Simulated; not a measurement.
# ScBr4, r2SCAN: a self-consistent calculation at fixed positions

Program: an electronic-structure code (development build), plane waves with its own PAW datasets. The system is an isolated atom, molecule or cluster in a periodic box.

## Input

Lengths are in Å, energies in eV and positions fractional. Keys for the starting density, mixing and convergence are left out.

```yaml
crystal:
  lattice:
    - [11.435878, 0.0, 0.0]
    - [0.0, 11.165855, 0.0]
    - [0.0, 0.0, 11.578152]
  atoms:
    - { symbol: Sc, position: [0.530193326, 0.513884659, 0.487498425] }
    - { symbol: Br, position: [0.685949059, 0.321645615, 0.468545803] }
    - { symbol: Br, position: [0.578839659, 0.678354385, 0.310191848] }
    - { symbol: Br, position: [0.56440939, 0.622019871, 0.689808152] }
    - { symbol: Br, position: [0.314050941, 0.435749366, 0.471604377] }
kpoints:
  mp_grid: { grid: [1, 1, 1], shift: [0.0, 0.0, 0.0] }
magnetization:
  spin_polarized: false
scf:
  occupations: { method: fermi_dirac }
  lower_state_search: "off"
hamiltonian:
  pseudopotentials: { kind: paw }
  xc: r2scan
basis:
  ecutwfc: 500
```

## Result

- Free energy: -13317.0102 eV per cell, -2663.4020 eV per atom (its zero depends on the PAW datasets)
- Energy extrapolated to zero smearing: -13316.8632 eV per cell
- Valence electrons: 39
- k-points at the start of the run: 1
- Spin: not polarised

Electrons near each atom are the smooth valence density's integral over a sphere (radii in Å: Sc 1.40, Br 1.40). The spheres may overlap, only waves up to 11 Å⁻¹ are summed, and the values aren't ionic charges.

| Atom | Electrons |
|---|---|
| Sc 1 | 9.17 |
| Br 2 | 5.93 |
| Br 3 | 5.93 |
| Br 4 | 5.98 |
| Br 5 | 5.99 |

Long-wave Fourier components of the smooth valence density, as its integral over the cell times exp(-iG·r), in electrons:

| h k l | d, Å | Re | Im |
|---|---|---|---|
| 0 0 1 | 11.578 | -28.1 | -3.27 |
| 1 0 0 | 11.436 | -27.1 | 7.67 |
| 0 1 0 | 11.166 | -26.7 | 2.87 |
| 1 0 1 | 8.136 | 19.1 | -2.37 |
| 1 0 -1 | 8.136 | 17.7 | -5.22 |
| 0 1 1 | 8.037 | 20.2 | 4.04 |
| 0 1 -1 | 8.037 | 20.8 | 2.75 |
| 1 1 0 | 7.989 | 17.6 | -8.63 |
| 1 -1 0 | 7.989 | 20.8 | 4.48 |
| 1 1 1 | 6.576 | -14.9 | 1.68 |
| 1 1 -1 | 6.576 | -15.6 | 0.62 |
| 1 -1 1 | 6.576 | -12.2 | -0.79 |
| 1 -1 -1 | 6.576 | -14.3 | -0.74 |
| 0 0 2 | 5.789 | 10.9 | 5.41 |

This state isn't known to be the ground state.
